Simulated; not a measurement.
# O8Fe4H4, r2SCAN: a self-consistent calculation at fixed positions

Program: an electronic-structure code (development build), plane waves with its own PAW datasets. The cell matches entry 1011087 of the Crystallography Open Database, at 0.974 times its volume per atom.

## Input

Lengths are in Å, energies in eV and positions fractional. Keys for the starting density, mixing and convergence are left out.

```yaml
crystal:
  lattice:
    - [4.59943215, 0.0, 0.0]
    - [0.0, 9.91256928, 0.0]
    - [0.0, 0.0, 3.00350849]
  atoms:
    - { symbol: O, position: [0.25, 0.2917, 0.25] }
    - { symbol: O, position: [0.75, 0.7083, 0.75] }
    - { symbol: O, position: [0.75, 0.2083, 0.75] }
    - { symbol: O, position: [0.25, 0.7917, 0.25] }
    - { symbol: O, position: [0.75, 0.4583, 0.25] }
    - { symbol: O, position: [0.25, 0.5417, 0.75] }
    - { symbol: O, position: [0.25, 0.0417, 0.75] }
    - { symbol: O, position: [0.75, 0.9583, 0.25] }
    - { symbol: Fe, position: [0.53, 0.65, 0.25] }
    - { symbol: Fe, position: [0.47, 0.35, 0.75] }
    - { symbol: Fe, position: [0.03, 0.85, 0.75] }
    - { symbol: Fe, position: [0.97, 0.15, 0.25] }
    - { symbol: H, position: [0.0, 0.0, 0.0] }
    - { symbol: H, position: [0.0, 0.0, 0.5] }
    - { symbol: H, position: [0.5, 0.5, 0.0] }
    - { symbol: H, position: [0.5, 0.5, 0.5] }
kpoints:
  mp_grid: { grid: [4, 2, 6], shift: [0.0, 0.0, 0.0] }
magnetization:
  spin_polarized: false
scf:
  occupations: { method: fermi_dirac, width: 0.0357 }
  lower_state_search: "off"
hamiltonian:
  pseudopotentials: { kind: paw }
  xc: r2scan
basis:
  ecutwfc: 500
```

## Result

- Free energy: -22540.3140 eV per cell, -1408.7696 eV per atom (its zero depends on the PAW datasets)
- Energy extrapolated to zero smearing: -22540.2946 eV per cell
- Valence electrons: 116
- k-points at the start of the run: 24
- Spin: not polarised

Electrons near each atom are the smooth valence density's integral over a sphere (radii in Å: O 0.95, Fe 1.40, H 0.66). The spheres may overlap, only waves up to 11 Å⁻¹ are summed, and the values aren't ionic charges.

| Atom | Electrons |
|---|---|
| O 1 | 5.66 |
| O 2 | 5.66 |
| O 3 | 5.66 |
| O 4 | 5.66 |
| O 5 | 5.53 |
| O 6 | 5.53 |
| O 7 | 5.53 |
| O 8 | 5.53 |
| Fe 9 | 16.39 |
| Fe 10 | 16.39 |
| Fe 11 | 16.39 |
| Fe 12 | 16.39 |
| H 13 | 0.72 |
| H 14 | 0.72 |
| H 15 | 0.72 |
| H 16 | 0.72 |

Long-wave Fourier components of the smooth valence density, as its integral over the cell times exp(-iG·r), in electrons:

| h k l | d, Å | Re | Im |
|---|---|---|---|
| 0 2 0 | 4.956 | -13.9 | 0.00 |
| 1 1 0 | 4.172 | 32.8 | 0.00 |
| 1 -1 0 | 4.172 | 32.8 | 0.00 |
| 1 2 0 | 3.371 | 8.62 | 0.00 |
| 1 -2 0 | 3.371 | -8.62 | 0.00 |
| 1 3 0 | 2.683 | -37.5 | 0.00 |
| 1 -3 0 | 2.683 | -37.5 | 0.00 |
| 0 2 1 | 2.569 | -23.5 | 0.00 |
| 0 2 -1 | 2.569 | 23.5 | 0.00 |
| 1 0 1 | 2.515 | 7.40 | 0.00 |
| 1 0 -1 | 2.515 | -7.40 | 0.00 |
| 0 4 0 | 2.478 | -15.4 | 0.00 |
| 1 1 1 | 2.438 | -31.5 | 0.00 |
| 1 1 -1 | 2.438 | 31.5 | 0.00 |

This state isn't known to be the ground state.
